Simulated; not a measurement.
# FeO3Ba, a composed functional: a self-consistent calculation at fixed positions

Program: an electronic-structure code (development build), plane waves with its own PAW datasets. The cell is strained, with displaced atoms. It was generated, and needn't be a real material.

## Input

Lengths are in Å, energies in eV and positions fractional. Keys for the starting density, mixing and convergence are left out.

```yaml
crystal:
  lattice:
    - [4.064813, -0.000885, 0.024875]
    - [-0.000885, 4.125725, -0.068988]
    - [0.024875, -0.068988, 4.013335]
  atoms:
    - { symbol: Fe, position: [0.55725, 0.529009, 0.488899], spin: 4.0 }
    - { symbol: O, position: [0.453005, 0.490576, 0.972953] }
    - { symbol: O, position: [0.992511, 0.46057, 0.525967] }
    - { symbol: O, position: [0.471709, 0.016002, 0.510315] }
    - { symbol: Ba, position: [0.002882, 0.009044, 0.986974] }
kpoints:
  mp_grid: { grid: [3, 3, 3], shift: [0, 0, 0] }
magnetization:
  spin_polarized: true
scf:
  occupations: { method: fermi_dirac, width: 0.0212 }
hamiltonian:
  pseudopotentials: { kind: paw }
  xc: { preset: r2scan0, exx: 0.057 }
basis:
  ecutwfc: 500
```

## Result

The hybrid ran on the mesh above. Its free energy and density were then corrected to a 5×5×5 mesh, by adding the change that an r2SCAN run showed between the two meshes.

- Free energy: -12157.4840 eV per cell, -2431.4968 eV per atom (its zero depends on the PAW datasets)
- Valence electrons: 44
- k-points at the start of the run: 14
- Spin: collinear
- Total spin moment of the cell: about 4.0 μB

Electrons near each atom are the smooth valence density's integral over a sphere (radii in Å: Fe 1.40, O 0.95, Ba 1.40). The spheres may overlap, only waves up to 11 Å⁻¹ are summed, and the values aren't ionic charges. The spin moments are the program's own, from other spheres that don't overlap.

| Atom | Electrons | Spin moment, μB |
|---|---|---|
| Fe 1 | 15.78 | 3.30 |
| O 2 | 5.62 | 0.05 |
| O 3 | 5.66 | 0.15 |
| O 4 | 5.61 | 0.04 |
| Ba 5 | 7.40 | 0.01 |

Long-wave Fourier components of the smooth valence density, as the integral over the cell of the density times exp(-iG·r), in electrons:

| h k l | d, Å | Re | Im |
|---|---|---|---|
| 0 1 0 | 4.124 | -12.2 | -0.10 |
| 1 0 0 | 4.065 | -11.5 | 2.23 |
| 0 0 1 | 4.011 | -12.5 | 1.61 |
| 0 1 -1 | 2.925 | 9.06 | -0.77 |
| 1 -1 0 | 2.895 | 9.60 | -1.14 |
| 1 1 0 | 2.895 | 8.05 | -6.01 |
| 1 0 1 | 2.873 | 9.60 | -3.93 |
| 1 0 -1 | 2.838 | 8.51 | -5.24 |
| 0 1 1 | 2.828 | 9.52 | -1.06 |
| 1 -1 1 | 2.385 | 2.97 | 2.25 |
| 1 1 -1 | 2.364 | 4.68 | 8.10 |
| 1 1 1 | 2.331 | 3.81 | 6.74 |
| 1 -1 -1 | 2.312 | 3.27 | 3.58 |
| 0 2 0 | 2.062 | 18.0 | -1.96 |

This state isn't known to be the ground state. The atoms' spin moments are those before the correction to the finer mesh. A hybrid can settle in a wrong state on a partly filled d or f shell, so these values are doubtful.
